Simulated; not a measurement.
# K3CuAs, r2SCAN: a self-consistent calculation at fixed positions

Program: an electronic-structure code (development build), plane waves with its own PAW datasets. The system is an isolated atom, molecule or cluster in a periodic box.

## Input

Lengths are in Å, energies in eV and positions fractional. Keys for the starting density, mixing and convergence are left out.

```yaml
crystal:
  lattice:
    - [13.924527, 0.0, 0.0]
    - [0.0, 13.924527, 0.0]
    - [0.0, 0.0, 13.924527]
  atoms:
    - { symbol: K, position: [0.30789332, 0.389087123, 0.475049675] }
    - { symbol: Cu, position: [0.5, 0.5, 0.335140055], spin: 1 }
    - { symbol: As, position: [0.5, 0.5, 0.5] }
    - { symbol: K, position: [0.692145105, 0.389087123, 0.475049675] }
    - { symbol: K, position: [0.500019213, 0.721859031, 0.475049675] }
kpoints:
  mp_grid: { grid: [1, 1, 1], shift: [0.0, 0.0, 0.0] }
magnetization:
  spin_polarized: true
scf:
  occupations: { method: gaussian, width: 0.033 }
hamiltonian:
  pseudopotentials: { kind: paw }
  xc: r2scan
basis:
  ecutwfc: 500
```

## Result

- Free energy: -16120.8496 eV per cell, -3224.1699 eV per atom (its zero depends on the PAW datasets)
- Energy extrapolated to zero smearing: -16120.8496 eV per cell
- Valence electrons: 61
- k-points at the start of the run: 1
- Spin: collinear
- Total spin moment of the cell: about 1.0 μB

Electrons near each atom are the smooth valence density's integral over a sphere (radii in Å: K 1.40, Cu 1.40, As 1.40). The spheres may overlap, only waves up to 11 Å⁻¹ are summed, and the values aren't ionic charges. The spin moments are the program's own, from other spheres that don't overlap.

| Atom | Electrons | Spin moment, μB |
|---|---|---|
| K 1 | 7.81 | 0.01 |
| Cu 2 | 18.25 | 0.05 |
| As 3 | 13.98 | 0.01 |
| K 4 | 7.82 | 0.01 |
| K 5 | 7.81 | 0.01 |

Long-wave Fourier components of the smooth valence density, as its integral over the cell times exp(-iG·r), in electrons:

| h k l | d, Å | Re | Im |
|---|---|---|---|
| 0 0 1 | 13.925 | -49.7 | -20.2 |
| 0 1 0 | 13.925 | -48.6 | -2.53 |
| 1 0 0 | 13.925 | -48.6 | 0.00 |
| 0 1 1 | 9.846 | 37.7 | 20.6 |
| 0 1 -1 | 9.846 | 38.5 | -15.8 |
| 1 0 1 | 9.846 | 38.1 | 18.2 |
| 1 0 -1 | 9.846 | 38.1 | -18.2 |
| 1 1 0 | 9.846 | 39.5 | -4.19 |
| 1 -1 0 | 9.846 | 39.5 | 4.19 |
| 1 1 1 | 8.039 | -30.2 | -12.6 |
| 1 1 -1 | 8.039 | -28.9 | 20.7 |
| 1 -1 1 | 8.039 | -28.9 | -20.7 |
| 1 -1 -1 | 8.039 | -30.2 | 12.6 |
| 0 0 2 | 6.962 | 27.2 | 22.9 |

This state isn't known to be the ground state.
